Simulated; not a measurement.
# Al9Sr5, r2SCAN: a self-consistent calculation at fixed positions

Program: an electronic-structure code (development build), plane waves with its own PAW datasets. The cell matches entry 1541202 of the Crystallography Open Database, at 1.026 times its volume per atom.

## Input

Lengths are in Å, energies in eV and positions fractional. Keys for the starting density, mixing and convergence are left out.

```yaml
crystal:
  lattice:
    - [5.932579, 0.0, 0.0]
    - [-2.96629, 5.137769, 0.0]
    - [-2.96629, 1.71259, 12.007728]
  atoms:
    - { symbol: Al, position: [0.124, 0.876, 0.372] }
    - { symbol: Al, position: [0.876, 0.124, 0.628] }
    - { symbol: Al, position: [0.0, 0.0, 0.0] }
    - { symbol: Al, position: [0.237, 0.763, 0.1974] }
    - { symbol: Al, position: [0.237, 0.2766, 0.1974] }
    - { symbol: Al, position: [0.7234, 0.763, 0.1974] }
    - { symbol: Al, position: [0.763, 0.237, 0.8026] }
    - { symbol: Al, position: [0.2766, 0.237, 0.8026] }
    - { symbol: Al, position: [0.763, 0.7234, 0.8026] }
    - { symbol: Sr, position: [0.3169, 0.6831, 0.9507] }
    - { symbol: Sr, position: [0.6831, 0.3169, 0.0493] }
    - { symbol: Sr, position: [0.5, 0.5, 0.5] }
    - { symbol: Sr, position: [0.2165, 0.7835, 0.6495] }
    - { symbol: Sr, position: [0.7835, 0.2165, 0.3505] }
kpoints:
  mp_grid: { grid: [4, 4, 2], shift: [0.0, 0.0, 0.0] }
magnetization:
  spin_polarized: false
scf:
  occupations: { method: gaussian, width: 0.0725 }
  lower_state_search: "off"
hamiltonian:
  pseudopotentials: { kind: paw }
  xc: r2scan
basis:
  ecutwfc: 500
```

## Result

- Free energy: -22643.5505 eV per cell, -1617.3965 eV per atom (its zero depends on the PAW datasets)
- Energy extrapolated to zero smearing: -22643.5463 eV per cell
- Valence electrons: 77
- k-points at the start of the run: 14
- Spin: not polarised

Electrons near each atom are the smooth valence density's integral over a sphere (radii in Å: Al 1.40, Sr 1.40). The spheres may overlap, only waves up to 11 Å⁻¹ are summed, and the values aren't ionic charges.

| Atom | Electrons |
|---|---|
| Al 1 | 1.97 |
| Al 2 | 1.97 |
| Al 3 | 1.90 |
| Al 4 | 1.95 |
| Al 5 | 1.95 |
| Al 6 | 1.95 |
| Al 7 | 1.95 |
| Al 8 | 1.95 |
| Al 9 | 1.95 |
| Sr 10 | 8.09 |
| Sr 11 | 8.09 |
| Sr 12 | 7.96 |
| Sr 13 | 8.05 |
| Sr 14 | 8.05 |

Long-wave Fourier components of the smooth valence density, as its integral over the cell times exp(-iG·r), in electrons:

| h k l | d, Å | Re | Im |
|---|---|---|---|
| 0 0 1 | 12.008 | 1.74 | 0.00 |
| 0 0 2 | 6.004 | 7.95 | 0.00 |
| 0 1 0 | 5.086 | -5.75 | 0.00 |
| 1 0 0 | 5.086 | -5.75 | 0.00 |
| 1 -1 -1 | 5.086 | -5.75 | 0.00 |
| 0 1 1 | 4.941 | -10.5 | 0.00 |
| 1 0 -1 | 4.941 | -10.5 | 0.00 |
| 1 -1 0 | 4.941 | -10.5 | 0.00 |
| 0 1 -1 | 4.463 | 9.56 | 0.00 |
| 1 0 1 | 4.463 | 9.56 | 0.00 |
| 1 -1 -2 | 4.463 | 9.56 | 0.00 |
| 0 1 2 | 4.183 | -5.19 | 0.00 |
| 1 0 -2 | 4.183 | -5.19 | 0.00 |
| 1 -1 1 | 4.183 | -5.19 | 0.00 |

This state isn't known to be the ground state.
